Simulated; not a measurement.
# O4CsPt2, PBE: a self-consistent calculation at fixed positions

Program: an electronic-structure code (development build), plane waves with its own PAW datasets. The cell is a crystal's, with a point defect. It was generated, and needn't be a real material.

## Input

Lengths are in Å, energies in eV and positions fractional. Keys for the starting density, mixing and convergence are left out.

```yaml
crystal:
  lattice:
    - [4.120647, 0.05881, 0.028962]
    - [0.05881, 3.921037, 0.014841]
    - [0.060097, 0.030796, 8.164941]
  atoms:
    - { symbol: O, position: [0.732956, 0.261668, 0.996765] }
    - { symbol: O, position: [0.243578, 0.767665, 0.007415] }
    - { symbol: Cs, position: [0.733615, 0.697534, 0.333465] }
    - { symbol: Pt, position: [0.261755, 0.266487, 0.077178] }
    - { symbol: Pt, position: [0.771047, 0.760432, 0.926038] }
    - { symbol: O, position: [0.259439, 0.260607, 0.331307] }
    - { symbol: O, position: [0.743036, 0.786568, 0.682605] }
kpoints:
  mp_grid: { grid: [5, 5, 3], shift: [0.5, 0.0, 0.0] }
magnetization:
  spin_polarized: false
scf:
  occupations: { method: fermi_dirac }
  lower_state_search: "off"
hamiltonian:
  pseudopotentials: { kind: paw }
  xc: pbe
basis:
  ecutwfc: 420
```

## Result

- Free energy: -32975.5313 eV per cell, -4710.7902 eV per atom (its zero depends on the PAW datasets)
- Energy extrapolated to zero smearing: -32975.3930 eV per cell
- Valence electrons: 69
- k-points at the start of the run: 38
- Spin: not polarised

Electrons near each atom are the smooth valence density's integral over a sphere (radii in Å: O 0.95, Cs 1.40, Pt 1.40). The spheres may overlap, only waves up to 11 Å⁻¹ are summed, and the values aren't ionic charges.

| Atom | Electrons |
|---|---|
| O 1 | 5.65 |
| O 2 | 5.65 |
| Cs 3 | 6.75 |
| Pt 4 | 17.13 |
| Pt 5 | 17.10 |
| O 6 | 5.47 |
| O 7 | 5.38 |

Long-wave Fourier components of the smooth valence density, as its integral over the cell times exp(-iG·r), in electrons:

| h k l | d, Å | Re | Im |
|---|---|---|---|
| 0 0 1 | 8.164 | 31.8 | -6.77 |
| 1 0 0 | 4.119 | -0.59 | 4.63 |
| 0 0 2 | 4.082 | 16.9 | 4.02 |
| 0 1 0 | 3.920 | -0.97 | 4.16 |
| 1 0 1 | 3.699 | -16.1 | -0.04 |
| 1 0 -1 | 3.657 | 17.6 | -3.22 |
| 0 1 1 | 3.544 | -16.0 | 2.02 |
| 0 1 -1 | 3.524 | 16.2 | -4.59 |
| 1 0 2 | 2.920 | -12.4 | -0.27 |
| 1 1 0 | 2.882 | -22.7 | 3.88 |
| 1 0 -2 | 2.879 | 13.2 | -3.04 |
| 0 1 2 | 2.838 | -11.6 | -1.76 |
| 0 1 -2 | 2.817 | 11.2 | -1.09 |
| 1 -1 0 | 2.799 | 22.5 | -1.19 |

This state isn't known to be the ground state.
